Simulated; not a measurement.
# Sb4Mn4, PBE: a self-consistent calculation at fixed positions

Program: an electronic-structure code (development build), plane waves with its own PAW datasets. The cell is strained, with displaced atoms. It was generated, and needn't be a real material.

## Input

Lengths are in Å, energies in eV and positions fractional. Keys for the starting density, mixing and convergence are left out.

```yaml
crystal:
  lattice:
    - [4.115527, 0.167466, -5.730797]
    - [-1.991551, 3.652945, -0.056833]
    - [4.306792, 0.095872, 5.868714]
  atoms:
    - { symbol: Sb, position: [0.035723, 0.653702, 0.28078] }
    - { symbol: Sb, position: [0.534283, 0.663205, 0.780951] }
    - { symbol: Sb, position: [0.469328, 0.288666, 0.203422] }
    - { symbol: Sb, position: [0.960603, 0.355383, 0.718747] }
    - { symbol: Mn, position: [0.024226, 0.995645, 0.014586] }
    - { symbol: Mn, position: [0.530595, 0.035269, 0.507229] }
    - { symbol: Mn, position: [0.262448, 0.01366, 0.743772] }
    - { symbol: Mn, position: [0.72525, 0.986507, 0.220358] }
kpoints:
  mp_grid: { grid: [3, 5, 3], shift: [0.0, 0.5, 0.0] }
magnetization:
  spin_polarized: false
scf:
  occupations: { method: fermi_dirac }
  lower_state_search: "off"
hamiltonian:
  pseudopotentials: { kind: paw }
  xc: pbe
basis:
  ecutwfc: 420
```

## Result

- Free energy: -41528.1797 eV per cell, -5191.0225 eV per atom (its zero depends on the PAW datasets)
- Energy extrapolated to zero smearing: -41527.8316 eV per cell
- Valence electrons: 120
- k-points at the start of the run: 23
- Spin: not polarised

Electrons near each atom are the smooth valence density's integral over a sphere (radii in Å: Sb 1.40, Mn 1.40). The spheres may overlap, only waves up to 11 Å⁻¹ are summed, and the values aren't ionic charges.

| Atom | Electrons |
|---|---|
| Sb 1 | 13.01 |
| Sb 2 | 13.07 |
| Sb 3 | 13.14 |
| Sb 4 | 13.02 |
| Mn 5 | 14.25 |
| Mn 6 | 14.25 |
| Mn 7 | 14.21 |
| Mn 8 | 14.34 |

Long-wave Fourier components of the smooth valence density, as its integral over the cell times exp(-iG·r), in electrons:

| h k l | d, Å | Re | Im |
|---|---|---|---|
| 0 0 1 | 6.376 | 3.19 | -0.11 |
| 1 0 0 | 6.244 | -3.27 | 1.00 |
| 1 0 -1 | 5.797 | -0.03 | -0.73 |
| 0 1 -1 | 3.946 | 2.50 | 5.79 |
| 1 -1 0 | 3.877 | -5.36 | -5.11 |
| 1 0 1 | 3.760 | 27.7 | -2.58 |
| 0 1 0 | 3.713 | 26.1 | -3.14 |
| 1 -1 1 | 3.564 | 21.7 | 1.33 |
| 1 0 -2 | 3.470 | -1.25 | -0.63 |
| 2 0 -1 | 3.406 | 6.15 | 1.59 |
| 0 0 2 | 3.188 | -32.9 | -9.45 |
| 1 1 -1 | 3.146 | -32.3 | -3.91 |
| 2 0 0 | 3.122 | 32.3 | -8.89 |
| 1 -1 -1 | 3.107 | 30.8 | -1.59 |

This state isn't known to be the ground state.
